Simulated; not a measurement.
# Nd2Pd2K2O6, PBE: a self-consistent calculation at fixed positions

Program: an electronic-structure code (development build), plane waves with its own PAW datasets. The cell is a slab in vacuum. It was generated, and needn't be a real material.

## Input

Lengths are in Å, energies in eV and positions fractional. Keys for the starting density, mixing and convergence are left out.

```yaml
crystal:
  lattice:
    - [3.929327, 0.0, 0.0]
    - [0.28319, -7.262181, 0.0]
    - [0.0, 0.0, 17.99053]
  atoms:
    - { symbol: Nd, position: [0.177113, 0.066082, 0.300933] }
    - { symbol: Nd, position: [0.183023, 0.119495, 0.07432] }
    - { symbol: Pd, position: [0.697202, 0.31939, 0.193271] }
    - { symbol: Pd, position: [0.677352, 0.874648, 0.180231] }
    - { symbol: K, position: [0.249669, 0.607767, 0.077926] }
    - { symbol: K, position: [0.177029, 0.599124, 0.298976] }
    - { symbol: O, position: [0.704786, 0.905001, 0.07023] }
    - { symbol: O, position: [0.650261, 0.284583, 0.314846] }
    - { symbol: O, position: [0.173162, 0.886612, 0.166568] }
    - { symbol: O, position: [0.220552, 0.32887, 0.189754] }
    - { symbol: O, position: [0.628316, 0.887918, 0.305774] }
    - { symbol: O, position: [0.712481, 0.337687, 0.084767] }
kpoints:
  mp_grid: { grid: [5, 3, 1], shift: [0.0, 0.5, 0.0] }
magnetization:
  spin_polarized: false
scf:
  occupations: { method: fermi_dirac }
  lower_state_search: "off"
hamiltonian:
  pseudopotentials: { kind: paw }
  xc: pbe
basis:
  ecutwfc: 420
```

## Result

- Free energy: -35089.5794 eV per cell, -2924.1316 eV per atom (its zero depends on the PAW datasets)
- Energy extrapolated to zero smearing: -35088.9456 eV per cell
- Valence electrons: 118
- k-points at the start of the run: 8
- Spin: not polarised

Electrons near each atom are the smooth valence density's integral over a sphere (radii in Å: Nd 1.40, Pd 1.40, K 1.40, O 0.95). The spheres may overlap, only waves up to 11 Å⁻¹ are summed, and the values aren't ionic charges.

| Atom | Electrons |
|---|---|
| Nd 1 | 11.54 |
| Nd 2 | 11.51 |
| Pd 3 | 17.74 |
| Pd 4 | 17.63 |
| K 5 | 7.89 |
| K 6 | 7.85 |
| O 7 | 5.58 |
| O 8 | 5.51 |
| O 9 | 5.70 |
| O 10 | 5.69 |
| O 11 | 5.60 |
| O 12 | 5.62 |

Long-wave Fourier components of the smooth valence density, as its integral over the cell times exp(-iG·r), in electrons:

| h k l | d, Å | Re | Im |
|---|---|---|---|
| 0 0 1 | 17.991 | 38.1 | -91.8 |
| 0 0 2 | 8.995 | -37.8 | -39.8 |
| 0 1 0 | 7.262 | 18.2 | -11.6 |
| 0 1 1 | 6.734 | -3.93 | -16.9 |
| 0 1 -1 | 6.734 | 14.3 | 10.6 |
| 0 0 3 | 5.997 | -10.9 | -0.03 |
| 0 1 2 | 5.651 | -7.80 | 0.01 |
| 0 1 -2 | 5.651 | -1.75 | 8.69 |
| 0 1 3 | 4.624 | 2.55 | -0.63 |
| 0 1 -3 | 4.624 | -0.80 | 1.80 |
| 0 0 4 | 4.498 | -6.65 | -13.0 |
| 1 0 0 | 3.926 | -6.59 | 6.71 |
| 1 0 1 | 3.836 | 6.50 | 9.52 |
| 1 0 -1 | 3.836 | -9.13 | -3.23 |

This state isn't known to be the ground state.
